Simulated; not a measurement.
# B2Al3Sr, PBE: a self-consistent calculation at fixed positions

Program: an electronic-structure code (development build), plane waves with its own PAW datasets. The cell is a known structure type with other elements put in, then strained and with its atoms displaced. It was generated, and needn't be a real material.

## Input

Lengths are in Å, energies in eV and positions fractional. Keys for the starting density, mixing and convergence are left out.

```yaml
crystal:
  lattice:
    - [2.751171, 4.820894, -0.042864]
    - [-2.795619, 4.846556, 0.021167]
    - [-0.035336, -0.006913, 3.111418]
  atoms:
    - { symbol: B, position: [0.312472, 0.318715, 0.963116] }
    - { symbol: B, position: [0.62401, 0.701039, 0.984875] }
    - { symbol: Al, position: [0.437932, 0.538088, 0.595719] }
    - { symbol: Al, position: [0.478037, 0.033393, 0.493683] }
    - { symbol: Al, position: [0.996566, 0.465401, 0.474716] }
    - { symbol: Sr, position: [0.05539, 0.937186, 0.987674] }
kpoints:
  mp_grid: { grid: [4, 4, 6], shift: [0.5, 0.0, 0.5] }
magnetization:
  spin_polarized: false
scf:
  occupations: { method: fermi_dirac }
  lower_state_search: "off"
hamiltonian:
  pseudopotentials: { kind: paw }
  xc: pbe
basis:
  ecutwfc: 420
```

## Result

- Free energy: -5465.2472 eV per cell, -910.8745 eV per atom (its zero depends on the PAW datasets)
- Energy extrapolated to zero smearing: -5465.1969 eV per cell
- Valence electrons: 25
- k-points at the start of the run: 48
- Spin: not polarised

Electrons near each atom are the smooth valence density's integral over a sphere (radii in Å: B 1.15, Al 1.40, Sr 1.40). The spheres may overlap, only waves up to 11 Å⁻¹ are summed, and the values aren't ionic charges.

| Atom | Electrons |
|---|---|
| B 1 | 3.10 |
| B 2 | 2.82 |
| Al 3 | 2.66 |
| Al 4 | 2.71 |
| Al 5 | 2.48 |
| Sr 6 | 8.43 |

Long-wave Fourier components of the smooth valence density, as its integral over the cell times exp(-iG·r), in electrons:

| h k l | d, Å | Re | Im |
|---|---|---|---|
| 1 1 0 | 4.833 | 2.89 | -0.02 |
| 0 1 0 | 4.830 | 3.31 | 2.52 |
| 1 0 0 | 4.791 | 2.64 | -3.85 |
| 0 0 1 | 3.111 | 6.22 | 1.19 |
| 1 2 0 | 2.797 | 5.95 | 2.34 |
| 2 1 0 | 2.775 | 6.13 | -0.59 |
| 1 -1 0 | 2.773 | 5.09 | -2.03 |
| 0 1 1 | 2.636 | 2.95 | 1.57 |
| 1 0 -1 | 2.636 | 2.20 | -1.28 |
| 1 1 -1 | 2.621 | 3.04 | -0.23 |
| 1 1 1 | 2.610 | 2.71 | 0.26 |
| 0 1 -1 | 2.595 | 2.90 | 1.55 |
| 1 0 1 | 2.583 | 2.85 | -1.45 |
| 2 2 0 | 2.417 | 3.02 | 0.10 |

This state isn't known to be the ground state.
